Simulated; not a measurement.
# La2O2I2, PBE: a self-consistent calculation at fixed positions

Program: an electronic-structure code (development build), plane waves with its own PAW datasets. The cell matches entry 9009171 of the Crystallography Open Database, at 1.034 times its volume per atom.

## Input

Lengths are in Å, energies in eV and positions fractional. Keys for the starting density, mixing and convergence are left out.

```yaml
crystal:
  lattice:
    - [4.191049, 0.0, 0.0]
    - [0.0, 4.191049, 0.0]
    - [0.0, 0.0, 9.229613]
  atoms:
    - { symbol: La, position: [0.0, 0.5, 0.135] }
    - { symbol: La, position: [0.5, 0.0, 0.865] }
    - { symbol: O, position: [0.0, 0.0, 0.0] }
    - { symbol: O, position: [0.5, 0.5, 0.0] }
    - { symbol: I, position: [0.0, 0.5, 0.66] }
    - { symbol: I, position: [0.5, 0.0, 0.34] }
kpoints:
  mp_grid: { grid: [4, 4, 2], shift: [0.5, 0.5, 0.5] }
magnetization:
  spin_polarized: false
scf:
  occupations: { method: fermi_dirac }
  lower_state_search: "off"
hamiltonian:
  pseudopotentials: { kind: paw }
  xc: pbe
basis:
  ecutwfc: 420
```

## Result

- Free energy: -28672.5965 eV per cell, -4778.7661 eV per atom (its zero depends on the PAW datasets)
- Energy extrapolated to zero smearing: -28672.5965 eV per cell
- Valence electrons: 68
- k-points at the start of the run: 3
- Spin: not polarised

Electrons near each atom are the smooth valence density's integral over a sphere (radii in Å: La 1.40, O 0.95, I 1.40). The spheres may overlap, only waves up to 11 Å⁻¹ are summed, and the values aren't ionic charges.

| Atom | Electrons |
|---|---|
| La 1 | 8.18 |
| La 2 | 8.18 |
| O 3 | 5.66 |
| O 4 | 5.66 |
| I 5 | 15.13 |
| I 6 | 15.13 |

Long-wave Fourier components of the smooth valence density, as its integral over the cell times exp(-iG·r), in electrons:

| h k l | d, Å | Re | Im |
|---|---|---|---|
| 0 0 1 | 9.230 | 7.37 | 0.00 |
| 0 0 2 | 4.615 | -2.11 | 0.00 |
| 0 1 1 | 3.816 | 0.00 | -12.1 |
| 0 1 -1 | 3.816 | 0.00 | 12.1 |
| 1 0 1 | 3.816 | 0.00 | 12.1 |
| 1 0 -1 | 3.816 | 0.00 | -12.1 |
| 0 1 2 | 3.103 | 0.00 | 27.3 |
| 0 1 -2 | 3.103 | 0.00 | -27.3 |
| 1 0 2 | 3.103 | 0.00 | -27.3 |
| 1 0 -2 | 3.103 | 0.00 | 27.3 |
| 0 0 3 | 3.076 | 22.8 | 0.00 |
| 1 1 0 | 2.963 | -18.8 | 0.00 |
| 1 -1 0 | 2.963 | -18.8 | 0.00 |
| 1 1 1 | 2.822 | 14.2 | 0.00 |

This state isn't known to be the ground state.
